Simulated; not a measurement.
# S4Br4Sb4, a composed functional: a self-consistent calculation at fixed positions

Program: an electronic-structure code (development build), plane waves with its own PAW datasets. The cell is a known structure type with other elements put in, at an estimated volume, with no exact symmetry. It was generated, and needn't be a real material.

## Input

Lengths are in Å, energies in eV and positions fractional. Keys for the starting density, mixing and convergence are left out.

```yaml
crystal:
  lattice:
    - [8.35063976, 0.00040639, -0.00047077]
    - [0.00048083, 9.87001488, -0.00196356]
    - [-0.00022633, -0.00079971, 4.02123945]
  atoms:
    - { symbol: S, position: [0.832686, 0.101602, 0.282497] }
    - { symbol: S, position: [0.18145, 0.938672, 0.754777] }
    - { symbol: S, position: [0.331173, 0.412249, 0.235808] }
    - { symbol: S, position: [0.685076, 0.594048, 0.726006] }
    - { symbol: Br, position: [0.501344, 0.839215, 0.211047] }
    - { symbol: Br, position: [0.484066, 0.176186, 0.722839] }
    - { symbol: Br, position: [0.02571, 0.643826, 0.288597] }
    - { symbol: Br, position: [0.992782, 0.346003, 0.731173] }
    - { symbol: Sb, position: [0.106626, 0.134278, 0.290488] }
    - { symbol: Sb, position: [0.861623, 0.843414, 0.778479] }
    - { symbol: Sb, position: [0.632592, 0.325699, 0.279454] }
    - { symbol: Sb, position: [0.383722, 0.666175, 0.768024] }
kpoints:
  mp_grid: { grid: [2, 2, 5], shift: [0.0, 0.5, 0.5] }
magnetization:
  spin_polarized: false
scf:
  occupations: { method: fermi_dirac }
  lower_state_search: "off"
hamiltonian:
  pseudopotentials: { kind: paw }
  xc: { exchange: { b88: 0.34, slater: 0.66 }, correlation: pbe }
basis:
  ecutwfc: 420
```

## Result

- Free energy: -39712.2691 eV per cell, -3309.3558 eV per atom (its zero depends on the PAW datasets)
- Energy extrapolated to zero smearing: -39712.2549 eV per cell
- Valence electrons: 112
- k-points at the start of the run: 10
- Spin: not polarised

Electrons near each atom are the smooth valence density's integral over a sphere (radii in Å: S 1.32, Br 1.40, Sb 1.40). The spheres may overlap, only waves up to 11 Å⁻¹ are summed, and the values aren't ionic charges.

| Atom | Electrons |
|---|---|
| S 1 | 5.25 |
| S 2 | 5.06 |
| S 3 | 5.00 |
| S 4 | 5.05 |
| Br 5 | 6.00 |
| Br 6 | 6.00 |
| Br 7 | 5.88 |
| Br 8 | 5.94 |
| Sb 9 | 12.93 |
| Sb 10 | 12.63 |
| Sb 11 | 12.78 |
| Sb 12 | 12.76 |

Long-wave Fourier components of the smooth valence density, as its integral over the cell times exp(-iG·r), in electrons:

| h k l | d, Å | Re | Im |
|---|---|---|---|
| 0 1 0 | 9.870 | 2.43 | -0.76 |
| 1 0 0 | 8.351 | 0.33 | 1.63 |
| 1 1 0 | 6.375 | 17.0 | -2.38 |
| 1 -1 0 | 6.375 | 13.9 | 1.28 |
| 0 2 0 | 4.935 | -18.5 | -2.50 |
| 1 2 0 | 4.249 | -9.52 | -7.42 |
| 1 -2 0 | 4.248 | 23.0 | -2.39 |
| 2 0 0 | 4.175 | 8.73 | 0.78 |
| 0 0 1 | 4.021 | -3.63 | 0.45 |
| 2 1 0 | 3.845 | -26.2 | -3.09 |
| 2 -1 0 | 3.845 | 25.7 | 0.84 |
| 0 1 -1 | 3.724 | 27.9 | 8.18 |
| 0 1 1 | 3.724 | -27.2 | 6.03 |
| 1 0 -1 | 3.623 | -2.28 | 1.47 |

This state isn't known to be the ground state.
